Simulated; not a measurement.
# Ba3In2Cl2O5, a composed functional: a self-consistent calculation at fixed positions

Program: an electronic-structure code (development build), plane waves with its own PAW datasets. The cell is strained, with displaced atoms. It was generated, and needn't be a real material.

## Input

Lengths are in Å, energies in eV and positions fractional. Keys for the starting density, mixing and convergence are left out.

```yaml
crystal:
  lattice:
    - [-0.004309, 4.119143, -0.004196]
    - [4.13797, -0.004309, -0.004239]
    - [2.079303, 2.069764, -12.153611]
  atoms:
    - { symbol: Ba, position: [0.504899, 0.497768, 0.00414] }
    - { symbol: Ba, position: [0.333856, 0.335817, 0.320098] }
    - { symbol: Ba, position: [0.651277, 0.66915, 0.675544] }
    - { symbol: In, position: [0.081057, 0.077848, 0.83525] }
    - { symbol: In, position: [0.920464, 0.913418, 0.164856] }
    - { symbol: Cl, position: [0.204763, 0.212523, 0.592448] }
    - { symbol: Cl, position: [0.786844, 0.780004, 0.407431] }
    - { symbol: O, position: [0.585438, 0.105863, 0.810822] }
    - { symbol: O, position: [0.088187, 0.59815, 0.809834] }
    - { symbol: O, position: [0.405537, 0.902993, 0.187295] }
    - { symbol: O, position: [0.903492, 0.396612, 0.188815] }
    - { symbol: O, position: [0.011369, 0.994666, 0.003772] }
kpoints:
  mp_grid: { grid: [5, 5, 2], shift: [0.5, 0.0, 0.0] }
magnetization:
  spin_polarized: false
scf:
  occupations: { method: cold, width: 0.0961 }
  lower_state_search: "off"
hamiltonian:
  pseudopotentials: { kind: paw }
  xc: { exchange: r2scan, correlation: pbesol }
basis:
  ecutwfc: 500
```

## Result

- Free energy: -34205.5955 eV per cell, -2850.4663 eV per atom (its zero depends on the PAW datasets)
- Energy extrapolated to zero smearing: -34205.5955 eV per cell
- Valence electrons: 100
- k-points at the start of the run: 26
- Spin: not polarised

Electrons near each atom are the smooth valence density's integral over a sphere (radii in Å: Ba 1.40, In 1.40, Cl 1.28, O 0.95). The spheres may overlap, only waves up to 11 Å⁻¹ are summed, and the values aren't ionic charges.

| Atom | Electrons |
|---|---|
| Ba 1 | 7.34 |
| Ba 2 | 7.46 |
| Ba 3 | 7.45 |
| In 4 | 11.87 |
| In 5 | 12.00 |
| Cl 6 | 6.33 |
| Cl 7 | 6.32 |
| O 8 | 5.77 |
| O 9 | 5.77 |
| O 10 | 5.79 |
| O 11 | 5.78 |
| O 12 | 5.81 |

Long-wave Fourier components of the smooth valence density, as its integral over the cell times exp(-iG·r), in electrons:

| h k l | d, Å | Re | Im |
|---|---|---|---|
| 0 0 1 | 12.149 | 17.4 | -0.45 |
| 0 0 2 | 6.075 | -18.4 | -1.06 |
| 0 1 1 | 4.081 | 13.7 | 0.26 |
| 0 1 0 | 4.078 | 12.8 | 0.30 |
| 1 0 1 | 4.063 | 13.6 | -0.57 |
| 1 0 0 | 4.060 | 12.8 | -0.52 |
| 0 0 3 | 4.050 | -15.3 | -0.64 |
| 0 1 2 | 3.688 | 3.03 | 0.11 |
| 0 1 -1 | 3.682 | 3.87 | -0.19 |
| 1 0 2 | 3.675 | 2.85 | 0.29 |
| 1 0 -1 | 3.669 | 3.47 | -0.09 |
| 0 1 3 | 3.154 | -6.93 | 0.20 |
| 0 1 -2 | 3.147 | -7.58 | 0.50 |
| 1 0 3 | 3.145 | -7.49 | -0.16 |

This state isn't known to be the ground state.
